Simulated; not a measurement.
# Cl6B2, PBE: a self-consistent calculation at fixed positions

Program: an electronic-structure code (development build), plane waves with its own PAW datasets. The cell is a known structure type with other elements put in, at an estimated volume. It was generated, and needn't be a real material.

## Input

Lengths are in Å, energies in eV and positions fractional. Keys for the starting density, mixing and convergence are left out.

```yaml
crystal:
  lattice:
    - [0.0, 6.669886, 0.0]
    - [5.812677, -3.334943, 0.0]
    - [-1.810774, 3.334943, -5.571286]
  atoms:
    - { symbol: Cl, position: [0.7369, 0.0, 0.0] }
    - { symbol: Cl, position: [0.2631, 0.0, 0.0] }
    - { symbol: Cl, position: [0.30765, 0.1744, 0.5591] }
    - { symbol: Cl, position: [0.69235, 0.8256, 0.4409] }
    - { symbol: Cl, position: [0.17873, 0.55276, 0.1953] }
    - { symbol: Cl, position: [0.82127, 0.44724, 0.8047] }
    - { symbol: B, position: [0.34131, 0.91264, 0.23002] }
    - { symbol: B, position: [0.65869, 0.08736, 0.76998] }
kpoints:
  mp_grid: { grid: [4, 3, 3], shift: [0.5, 0.5, 0.0] }
magnetization:
  spin_polarized: false
scf:
  occupations: { method: fermi_dirac }
  lower_state_search: "off"
hamiltonian:
  pseudopotentials: { kind: paw }
  xc: pbe
basis:
  ecutwfc: 420
```

## Result

- Free energy: -6792.0749 eV per cell, -849.0094 eV per atom (its zero depends on the PAW datasets)
- Energy extrapolated to zero smearing: -6792.0749 eV per cell
- Valence electrons: 48
- k-points at the start of the run: 18
- Spin: not polarised

Electrons near each atom are the smooth valence density's integral over a sphere (radii in Å: Cl 1.28, B 1.15). The spheres may overlap, only waves up to 11 Å⁻¹ are summed, and the values aren't ionic charges.

| Atom | Electrons |
|---|---|
| Cl 1 | 6.09 |
| Cl 2 | 6.09 |
| Cl 3 | 6.12 |
| Cl 4 | 6.12 |
| Cl 5 | 6.12 |
| Cl 6 | 6.12 |
| B 7 | 2.28 |
| B 8 | 2.28 |

Long-wave Fourier components of the smooth valence density, as its integral over the cell times exp(-iG·r), in electrons:

| h k l | d, Å | Re | Im |
|---|---|---|---|
| 0 0 1 | 5.571 | 4.90 | 0.00 |
| 0 1 0 | 5.528 | 9.20 | 0.00 |
| 1 0 0 | 5.448 | -2.38 | 0.00 |
| 1 -1 1 | 5.448 | -2.38 | 0.00 |
| 1 -1 0 | 4.782 | -4.77 | 0.00 |
| 1 0 1 | 4.782 | -4.77 | 0.00 |
| 0 1 -1 | 4.721 | -5.64 | 0.00 |
| 0 1 1 | 3.430 | 8.64 | 0.00 |
| 1 0 -1 | 3.369 | 9.22 | 0.00 |
| 1 -1 2 | 3.369 | 9.22 | 0.00 |
| 1 1 0 | 3.350 | -9.41 | 0.00 |
| 1 -2 1 | 3.350 | -9.41 | 0.00 |
| 2 -1 1 | 3.335 | 10.5 | 0.00 |
| 1 -1 -1 | 2.909 | -11.8 | 0.00 |

This state isn't known to be the ground state.
